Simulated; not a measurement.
# Co2F4, r2SCAN: a self-consistent calculation at fixed positions

Program: an electronic-structure code (development build), plane waves with its own PAW datasets. The cell is strained, with displaced atoms. It was generated, and needn't be a real material.

## Input

Lengths are in Å, energies in eV and positions fractional. Keys for the starting density, mixing and convergence are left out.

```yaml
crystal:
  lattice:
    - [4.696681, -0.009245, 0.007752]
    - [-0.009245, 4.71381, -0.002849]
    - [0.005248, -0.001929, 3.210104]
  atoms:
    - { symbol: Co, position: [0.012933, 0.986758, 0.00421] }
    - { symbol: Co, position: [0.500814, 0.510438, 0.484312] }
    - { symbol: F, position: [0.300691, 0.301666, 0.988901] }
    - { symbol: F, position: [0.206925, 0.801605, 0.490306] }
    - { symbol: F, position: [0.6946, 0.67791, 0.97907] }
    - { symbol: F, position: [0.810579, 0.185396, 0.500371] }
kpoints:
  mp_grid: { grid: [4, 4, 6], shift: [0.5, 0.5, 0.0] }
magnetization:
  spin_polarized: false
scf:
  occupations: { method: fermi_dirac }
  lower_state_search: "off"
hamiltonian:
  pseudopotentials: { kind: paw }
  xc: r2scan
basis:
  ecutwfc: 500
```

## Result

- Free energy: -13500.2821 eV per cell, -2250.0470 eV per atom (its zero depends on the PAW datasets)
- Energy extrapolated to zero smearing: -13500.1798 eV per cell
- Valence electrons: 62
- k-points at the start of the run: 48
- Spin: not polarised

Electrons near each atom are the smooth valence density's integral over a sphere (radii in Å: Co 1.39, F 0.96). The spheres may overlap, only waves up to 11 Å⁻¹ are summed, and the values aren't ionic charges.

| Atom | Electrons |
|---|---|
| Co 1 | 16.44 |
| Co 2 | 16.53 |
| F 3 | 6.72 |
| F 4 | 6.74 |
| F 5 | 6.73 |
| F 6 | 6.71 |

Long-wave Fourier components of the smooth valence density, as the integral over the cell of the density times exp(-iG·r), in electrons:

| h k l | d, Å | Re | Im |
|---|---|---|---|
| 0 1 0 | 4.714 | -0.29 | 2.01 |
| 1 0 0 | 4.697 | -0.14 | -1.38 |
| 1 -1 0 | 3.334 | 28.4 | -1.04 |
| 1 1 0 | 3.321 | 28.8 | -1.74 |
| 0 0 1 | 3.210 | 0.01 | -0.80 |
| 0 1 -1 | 2.655 | 15.7 | -0.55 |
| 1 0 1 | 2.654 | 16.2 | -0.50 |
| 0 1 1 | 2.652 | 16.0 | 0.13 |
| 1 0 -1 | 2.646 | 17.4 | -1.35 |
| 0 2 0 | 2.357 | 8.12 | -1.04 |
| 2 0 0 | 2.348 | 7.03 | -1.29 |
| 1 -1 1 | 2.316 | 16.0 | -3.76 |
| 1 1 1 | 2.310 | -15.7 | -1.91 |
| 1 -1 -1 | 2.309 | 16.1 | -3.35 |

This state isn't known to be the ground state. Spin polarisation was switched off, and a magnetic state may lie much lower.
